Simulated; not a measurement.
# F8B4, r2SCAN: a self-consistent calculation at fixed positions

Program: an electronic-structure code (development build), plane waves with its own PAW datasets. The cell is a known structure type with other elements put in, then strained and with its atoms displaced. It was generated, and needn't be a real material.

## Input

Lengths are in Å, energies in eV and positions fractional. Keys for the starting density, mixing and convergence are left out.

```yaml
crystal:
  lattice:
    - [5.009139, 0.057284, -0.068912]
    - [0.042065, 3.751874, -0.004675]
    - [-0.094595, -0.008739, 6.875902]
  atoms:
    - { symbol: F, position: [0.121926, 0.309198, 0.611483] }
    - { symbol: F, position: [0.34765, 0.655091, 0.131012] }
    - { symbol: F, position: [0.723895, 0.226101, 0.935638] }
    - { symbol: F, position: [0.829214, 0.640474, 0.422457] }
    - { symbol: F, position: [0.049322, 0.264246, 0.229129] }
    - { symbol: F, position: [0.418407, 0.74583, 0.692209] }
    - { symbol: F, position: [0.540025, 0.221095, 0.277271] }
    - { symbol: F, position: [0.998702, 0.79406, 0.816307] }
    - { symbol: B, position: [0.747676, 0.289346, 0.575096] }
    - { symbol: B, position: [0.727908, 0.729511, 0.125784] }
    - { symbol: B, position: [0.227514, 0.236142, 0.909296] }
    - { symbol: B, position: [0.253877, 0.752407, 0.44407] }
kpoints:
  mp_grid: { grid: [4, 5, 3], shift: [0.5, 0.5, 0.0] }
magnetization:
  spin_polarized: false
scf:
  occupations: { method: fermi_dirac }
  lower_state_search: "off"
hamiltonian:
  pseudopotentials: { kind: paw }
  xc: r2scan
basis:
  ecutwfc: 500
```

## Result

- Free energy: -7078.1012 eV per cell, -589.8418 eV per atom (its zero depends on the PAW datasets)
- Energy extrapolated to zero smearing: -7077.9801 eV per cell
- Valence electrons: 68
- k-points at the start of the run: 30
- Spin: not polarised

Electrons near each atom are the smooth valence density's integral over a sphere (radii in Å: F 0.96, B 1.15). The spheres may overlap, only waves up to 11 Å⁻¹ are summed, and the values aren't ionic charges.

| Atom | Electrons |
|---|---|
| F 1 | 6.63 |
| F 2 | 6.57 |
| F 3 | 6.54 |
| F 4 | 6.65 |
| F 5 | 6.57 |
| F 6 | 6.59 |
| F 7 | 6.59 |
| F 8 | 6.58 |
| B 9 | 1.92 |
| B 10 | 1.64 |
| B 11 | 1.65 |
| B 12 | 1.74 |

Long-wave Fourier components of the smooth valence density, as its integral over the cell times exp(-iG·r), in electrons:

| h k l | d, Å | Re | Im |
|---|---|---|---|
| 0 0 1 | 6.874 | -0.84 | -2.09 |
| 1 0 0 | 5.007 | 3.58 | -1.19 |
| 1 0 -1 | 4.101 | -5.09 | -3.51 |
| 1 0 1 | 3.995 | -0.75 | 5.59 |
| 0 1 0 | 3.751 | -6.60 | -2.15 |
| 0 0 2 | 3.437 | -9.50 | -1.88 |
| 0 1 -1 | 3.296 | 12.2 | -5.44 |
| 0 1 1 | 3.290 | -4.21 | 2.17 |
| 1 1 0 | 3.035 | 2.96 | -1.31 |
| 1 -1 0 | 2.970 | -5.39 | 4.63 |
| 1 0 -2 | 2.871 | 16.7 | 2.70 |
| 1 0 2 | 2.798 | -13.6 | 12.4 |
| 1 1 -1 | 2.796 | 12.7 | 2.84 |
| 1 1 1 | 2.758 | 12.9 | 9.02 |

This state isn't known to be the ground state.
